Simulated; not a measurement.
# BiIAg4Lu, PBEsol: a self-consistent calculation at fixed positions

Program: an electronic-structure code (development build), plane waves with its own PAW datasets. The cell is a crystal's, with a point defect. It was generated, and needn't be a real material.

## Input

Lengths are in Å, energies in eV and positions fractional. Keys for the starting density, mixing and convergence are left out.

```yaml
crystal:
  lattice:
    - [4.33976, -0.002187, -0.070449]
    - [-0.002187, 4.328179, 0.008238]
    - [-0.17368, 0.020309, 10.645807]
  atoms:
    - { symbol: Bi, position: [0.485629, 0.510763, 0.746934] }
    - { symbol: I, position: [0.98257, 0.011836, 0.502831] }
    - { symbol: Ag, position: [0.495764, 0.034987, 0.868174] }
    - { symbol: Ag, position: [0.009595, 0.485112, 0.844558] }
    - { symbol: Ag, position: [0.481658, 0.998457, 0.148399] }
    - { symbol: Ag, position: [0.99169, 0.510395, 0.141969] }
    - { symbol: Lu, position: [0.993996, 0.999783, 0.001505] }
kpoints:
  mp_grid: { grid: [4, 4, 2], shift: [0.0, 0.5, 0.5] }
magnetization:
  spin_polarized: false
scf:
  occupations: { method: fermi_dirac }
  lower_state_search: "off"
hamiltonian:
  pseudopotentials: { kind: paw }
  xc: pbesol
basis:
  ecutwfc: 420
```

## Result

- Free energy: -64369.3836 eV per cell, -9195.6262 eV per atom (its zero depends on the PAW datasets)
- Energy extrapolated to zero smearing: -64369.3164 eV per cell
- Valence electrons: 133
- k-points at the start of the run: 16
- Spin: not polarised

Electrons near each atom are the smooth valence density's integral over a sphere (radii in Å: Bi 1.40, I 1.40, Ag 1.40, Lu 1.40). The spheres may overlap, only waves up to 11 Å⁻¹ are summed, and the values aren't ionic charges.

| Atom | Electrons |
|---|---|
| Bi 1 | 13.27 |
| I 2 | 14.96 |
| Ag 3 | 18.54 |
| Ag 4 | 18.58 |
| Ag 5 | 18.07 |
| Ag 6 | 18.08 |
| Lu 7 | 23.31 |

Long-wave Fourier components of the smooth valence density, as its integral over the cell times exp(-iG·r), in electrons:

| h k l | d, Å | Re | Im |
|---|---|---|---|
| 0 0 1 | 10.642 | 52.5 | 13.8 |
| 0 0 2 | 5.321 | 8.43 | -1.56 |
| 1 0 0 | 4.338 | 22.6 | -1.09 |
| 0 1 0 | 4.328 | 22.3 | -3.84 |
| 1 0 -1 | 4.064 | 5.11 | 6.52 |
| 0 1 1 | 4.014 | 12.3 | -13.3 |
| 0 1 -1 | 4.004 | 4.82 | 10.6 |
| 1 0 1 | 3.972 | 7.40 | -10.2 |
| 0 0 3 | 3.547 | -42.6 | -8.93 |
| 1 0 -2 | 3.417 | 35.2 | 5.08 |
| 0 1 2 | 3.364 | 46.0 | -0.43 |
| 0 1 -2 | 3.351 | 35.7 | -1.35 |
| 1 0 2 | 3.310 | 35.1 | 1.60 |
| 1 -1 0 | 3.065 | -14.9 | -0.23 |

This state isn't known to be the ground state.
